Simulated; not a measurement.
# Pr4Pd2P4O2, PBE: a self-consistent calculation at fixed positions

Program: an electronic-structure code (development build), plane waves with its own PAW datasets. The cell is a known structure type with other elements put in, then strained and with its atoms displaced. It was generated, and needn't be a real material.

## Input

Lengths are in Å, energies in eV and positions fractional. Keys for the starting density, mixing and convergence are left out.

```yaml
crystal:
  lattice:
    - [-0.031331, 4.243713, -0.002619]
    - [7.338656, -2.177571, -0.141887]
    - [-0.865268, 2.13406, -7.436097]
  atoms:
    - { symbol: Pr, position: [0.176839, 0.945246, 0.708675] }
    - { symbol: Pr, position: [0.843032, 0.051371, 0.322526] }
    - { symbol: Pr, position: [0.152518, 0.608596, 0.279718] }
    - { symbol: Pr, position: [0.845567, 0.374539, 0.714898] }
    - { symbol: Pd, position: [0.462092, 0.700032, 0.871863] }
    - { symbol: Pd, position: [0.579605, 0.320965, 0.132788] }
    - { symbol: P, position: [0.131411, 0.263102, 0.987325] }
    - { symbol: P, position: [0.89363, 0.716116, 0.011172] }
    - { symbol: P, position: [0.577937, 0.642499, 0.552831] }
    - { symbol: P, position: [0.448743, 0.361673, 0.480623] }
    - { symbol: O, position: [0.258837, 0.950468, 0.361636] }
    - { symbol: O, position: [0.730529, 0.081337, 0.645435] }
kpoints:
  mp_grid: { grid: [5, 3, 3], shift: [0.5, 0.5, 0.5] }
magnetization:
  spin_polarized: false
scf:
  occupations: { method: fermi_dirac }
  lower_state_search: "off"
hamiltonian:
  pseudopotentials: { kind: paw }
  xc: pbe
basis:
  ecutwfc: 420
```

## Result

- Free energy: -45855.1162 eV per cell, -3821.2597 eV per atom (its zero depends on the PAW datasets)
- Energy extrapolated to zero smearing: -45854.3365 eV per cell
- Valence electrons: 120
- k-points at the start of the run: 23
- Spin: not polarised

Electrons near each atom are the smooth valence density's integral over a sphere (radii in Å: Pr 1.40, Pd 1.40, P 1.39, O 0.95). The spheres may overlap, only waves up to 11 Å⁻¹ are summed, and the values aren't ionic charges.

| Atom | Electrons |
|---|---|
| Pr 1 | 10.44 |
| Pr 2 | 10.46 |
| Pr 3 | 10.43 |
| Pr 4 | 10.58 |
| Pd 5 | 17.53 |
| Pd 6 | 17.40 |
| P 7 | 4.61 |
| P 8 | 4.68 |
| P 9 | 4.91 |
| P 10 | 4.88 |
| O 11 | 5.64 |
| O 12 | 5.71 |

Long-wave Fourier components of the smooth valence density, as its integral over the cell times exp(-iG·r), in electrons:

| h k l | d, Å | Re | Im |
|---|---|---|---|
| 0 0 1 | 7.450 | 3.72 | 1.41 |
| 0 1 0 | 7.291 | -4.01 | -0.92 |
| 0 1 -1 | 5.475 | -2.56 | 0.14 |
| 0 1 1 | 4.982 | -25.3 | 4.27 |
| 1 -1 1 | 3.973 | -7.06 | -0.71 |
| 1 0 0 | 3.940 | -11.1 | 3.03 |
| 1 -1 0 | 3.917 | -8.47 | -1.07 |
| 1 0 1 | 3.892 | -13.2 | -1.63 |
| 0 0 2 | 3.725 | -18.2 | 0.90 |
| 0 2 0 | 3.646 | -5.78 | 0.99 |
| 0 1 -2 | 3.451 | 21.5 | -4.26 |
| 0 2 -1 | 3.403 | -22.4 | 5.77 |
| 1 -1 2 | 3.202 | -9.21 | 4.23 |
| 0 1 2 | 3.197 | -29.2 | 4.68 |

This state isn't known to be the ground state.
